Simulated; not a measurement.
# NaCu2S2, r2SCAN: a self-consistent calculation at fixed positions

Program: an electronic-structure code (development build), plane waves with its own PAW datasets. The cell is a known structure type with other elements put in, at an estimated volume. It was generated, and needn't be a real material.

## Input

Lengths are in Å, energies in eV and positions fractional. Keys for the starting density, mixing and convergence are left out.

```yaml
crystal:
  lattice:
    - [-2.60428565, 2.61718262, 0.0]
    - [2.60428565, 0.0, 6.28409555]
    - [2.60428565, 2.61718262, 0.0]
  atoms:
    - { symbol: Na, position: [0.5, 0.0, 0.5] }
    - { symbol: Cu, position: [0.25, 0.5, 0.25] }
    - { symbol: Cu, position: [0.75, 0.5, 0.75] }
    - { symbol: S, position: [0.1428, 0.2856, 0.8572] }
    - { symbol: S, position: [0.8572, 0.7144, 0.1428] }
kpoints:
  mp_grid: { grid: [5, 3, 5], shift: [0.5, 0.0, 0.5] }
magnetization:
  spin_polarized: true
scf:
  occupations: { method: fermi_dirac, width: 0.0216 }
hamiltonian:
  pseudopotentials: { kind: paw }
  xc: r2scan
basis:
  ecutwfc: 500
```

## Result

- Free energy: -16565.5893 eV per cell, -3313.1179 eV per atom (its zero depends on the PAW datasets)
- Energy extrapolated to zero smearing: -16565.5866 eV per cell
- Valence electrons: 59
- k-points at the start of the run: 24
- Spin: collinear
- Total spin moment of the cell: about 0.2 μB

Electrons near each atom are the smooth valence density's integral over a sphere (radii in Å: Na 1.40, Cu 1.40, S 1.32). The spheres may overlap, only waves up to 11 Å⁻¹ are summed, and the values aren't ionic charges. The spin moments are the program's own, from other spheres that don't overlap.

| Atom | Electrons | Spin moment, μB |
|---|---|---|
| Na 1 | 8.12 | 0.00 |
| Cu 2 | 19.03 | 0.04 |
| Cu 3 | 19.03 | 0.04 |
| S 4 | 5.51 | 0.03 |
| S 5 | 5.51 | 0.03 |

Long-wave Fourier components of the smooth valence density, as its integral over the cell times exp(-iG·r), in electrons:

| h k l | d, Å | Re | Im |
|---|---|---|---|
| 0 1 0 | 6.284 | -29.5 | 0.00 |
| 0 0 1 | 3.542 | -2.81 | 0.00 |
| 0 1 1 | 3.542 | -2.81 | 0.00 |
| 1 0 0 | 3.542 | -2.81 | 0.00 |
| 1 -1 0 | 3.542 | -2.81 | 0.00 |
| 0 2 0 | 3.142 | 31.3 | 0.00 |
| 0 1 -1 | 2.770 | -10.4 | 0.00 |
| 0 2 1 | 2.770 | -10.4 | 0.00 |
| 1 1 0 | 2.770 | -10.4 | 0.00 |
| 1 -2 0 | 2.770 | -10.4 | 0.00 |
| 1 0 1 | 2.617 | -17.0 | 0.00 |
| 1 -1 -1 | 2.604 | -17.0 | 0.00 |
| 1 1 1 | 2.416 | 31.3 | 0.00 |
| 1 -1 1 | 2.416 | 31.3 | 0.00 |

This state isn't known to be the ground state.
